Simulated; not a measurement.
# PrSi2Ir2, r2SCAN: a self-consistent calculation at fixed positions

Program: an electronic-structure code (development build), plane waves with its own PAW datasets. The cell is a known structure type with other elements put in, then strained and with its atoms displaced. It was generated, and needn't be a real material.

## Input

Lengths are in Å, energies in eV and positions fractional. Keys for the starting density, mixing and convergence are left out.

```yaml
crystal:
  lattice:
    - [0.009004, 4.185775, 0.054834]
    - [4.244282, 0.009004, 0.031752]
    - [2.088928, 2.032258, -4.920986]
  atoms:
    - { symbol: Pr, position: [0.031073, 0.006969, 0.975253] }
    - { symbol: Si, position: [0.36913, 0.357599, 0.258054] }
    - { symbol: Si, position: [0.668283, 0.612265, 0.732172] }
    - { symbol: Ir, position: [0.74516, 0.244412, 0.505917] }
    - { symbol: Ir, position: [0.284059, 0.706749, 0.480969] }
kpoints:
  mp_grid: { grid: [5, 5, 4], shift: [0.0, 0.5, 0.0] }
magnetization:
  spin_polarized: false
scf:
  occupations: { method: cold, width: 0.1992 }
  lower_state_search: standard
hamiltonian:
  pseudopotentials: { kind: paw }
  xc: r2scan
basis:
  ecutwfc: 500
```

## Result

- Free energy: -32127.9045 eV per cell, -6425.5809 eV per atom (its zero depends on the PAW datasets)
- Energy extrapolated to zero smearing: -32127.8823 eV per cell
- Valence electrons: 55
- k-points at the start of the run: 51
- Spin: not polarised

Electrons near each atom are the smooth valence density's integral over a sphere (radii in Å: Pr 1.40, Si 1.40, Ir 1.40). The spheres may overlap, only waves up to 11 Å⁻¹ are summed, and the values aren't ionic charges.

| Atom | Electrons |
|---|---|
| Pr 1 | 10.39 |
| Si 2 | 3.98 |
| Si 3 | 3.91 |
| Ir 4 | 16.26 |
| Ir 5 | 16.28 |

Long-wave Fourier components of the smooth valence density, as its integral over the cell times exp(-iG·r), in electrons:

| h k l | d, Å | Re | Im |
|---|---|---|---|
| 0 0 1 | 4.963 | -18.9 | 0.28 |
| 0 1 0 | 3.924 | 2.08 | -1.05 |
| 1 0 0 | 3.893 | 2.23 | -0.94 |
| 0 1 1 | 3.881 | 9.82 | 1.46 |
| 1 0 1 | 3.820 | 5.73 | -0.10 |
| 1 1 1 | 2.986 | -12.2 | -2.52 |
| 1 -1 0 | 2.974 | -11.3 | 3.45 |
| 1 0 -1 | 2.629 | 8.78 | -2.17 |
| 0 1 -1 | 2.628 | 6.10 | -0.76 |
| 1 1 0 | 2.592 | 20.9 | 0.04 |
| 0 1 2 | 2.591 | 0.73 | 0.23 |
| 1 0 2 | 2.563 | 5.70 | 0.44 |
| 1 -1 -1 | 2.560 | 18.9 | -5.69 |
| 1 -1 1 | 2.542 | 20.2 | -3.31 |

This state isn't known to be the ground state.
